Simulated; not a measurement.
# Se4CdIn2, BLYP: a self-consistent calculation at fixed positions

Program: an electronic-structure code (development build), plane waves with its own PAW datasets. The cell is a known structure type with other elements put in, at an estimated volume, with no exact symmetry. It was generated, and needn't be a real material.

## Input

Lengths are in Å, energies in eV and positions fractional. Keys for the starting density, mixing and convergence are left out.

```yaml
crystal:
  lattice:
    - [0.02984123, 5.62657164, 0.01177408]
    - [5.84108128, 0.02984123, 0.06856087]
    - [2.86528278, 2.81615428, -5.86445815]
  atoms:
    - { symbol: Se, position: [0.349169, 0.393465, 0.724797] }
    - { symbol: Se, position: [0.62569, 0.101661, 0.242825] }
    - { symbol: Se, position: [0.918424, 0.865289, 0.729878] }
    - { symbol: Se, position: [0.128987, 0.640441, 0.257479] }
    - { symbol: Cd, position: [0.998752, 0.011498, 0.007994] }
    - { symbol: In, position: [0.754148, 0.262514, 0.503306] }
    - { symbol: In, position: [0.506749, 0.481067, 0.998892] }
kpoints:
  mp_grid: { grid: [4, 4, 3], shift: [0.5, 0.5, 0.5] }
magnetization:
  spin_polarized: false
scf:
  occupations: { method: fermi_dirac }
  lower_state_search: "off"
hamiltonian:
  pseudopotentials: { kind: paw }
  xc: blyp
basis:
  ecutwfc: 420
```

## Result

- Free energy: -41421.4159 eV per cell, -5917.3451 eV per atom (its zero depends on the PAW datasets)
- Energy extrapolated to zero smearing: -41421.4158 eV per cell
- Valence electrons: 110
- k-points at the start of the run: 24
- Spin: not polarised

Electrons near each atom are the smooth valence density's integral over a sphere (radii in Å: Se 1.40, Cd 1.40, In 1.40). The spheres may overlap, only waves up to 11 Å⁻¹ are summed, and the values aren't ionic charges.

| Atom | Electrons |
|---|---|
| Se 1 | 15.12 |
| Se 2 | 15.24 |
| Se 3 | 15.03 |
| Se 4 | 15.12 |
| Cd 5 | 19.07 |
| In 6 | 11.54 |
| In 7 | 11.51 |

Long-wave Fourier components of the smooth valence density, as its integral over the cell times exp(-iG·r), in electrons:

| h k l | d, Å | Re | Im |
|---|---|---|---|
| 0 0 1 | 5.903 | 13.6 | -0.84 |
| 0 1 0 | 5.284 | 6.62 | -8.62 |
| 0 1 1 | 5.186 | 9.81 | 2.17 |
| 1 0 0 | 5.087 | 10.8 | 6.23 |
| 1 0 1 | 5.071 | 9.25 | -4.61 |
| 1 1 1 | 4.073 | 15.6 | -1.14 |
| 1 -1 0 | 4.031 | 14.5 | -0.38 |
| 1 1 0 | 3.383 | 32.7 | 45.4 |
| 1 -1 1 | 3.350 | 29.2 | 44.8 |
| 1 1 2 | 3.322 | 35.2 | -48.0 |
| 1 -1 -1 | 3.308 | 25.7 | -43.8 |
| 0 1 -1 | 3.300 | 7.39 | 9.32 |
| 1 0 -1 | 3.231 | 1.70 | -8.57 |
| 0 1 2 | 3.228 | 2.77 | -15.4 |

This state isn't known to be the ground state.
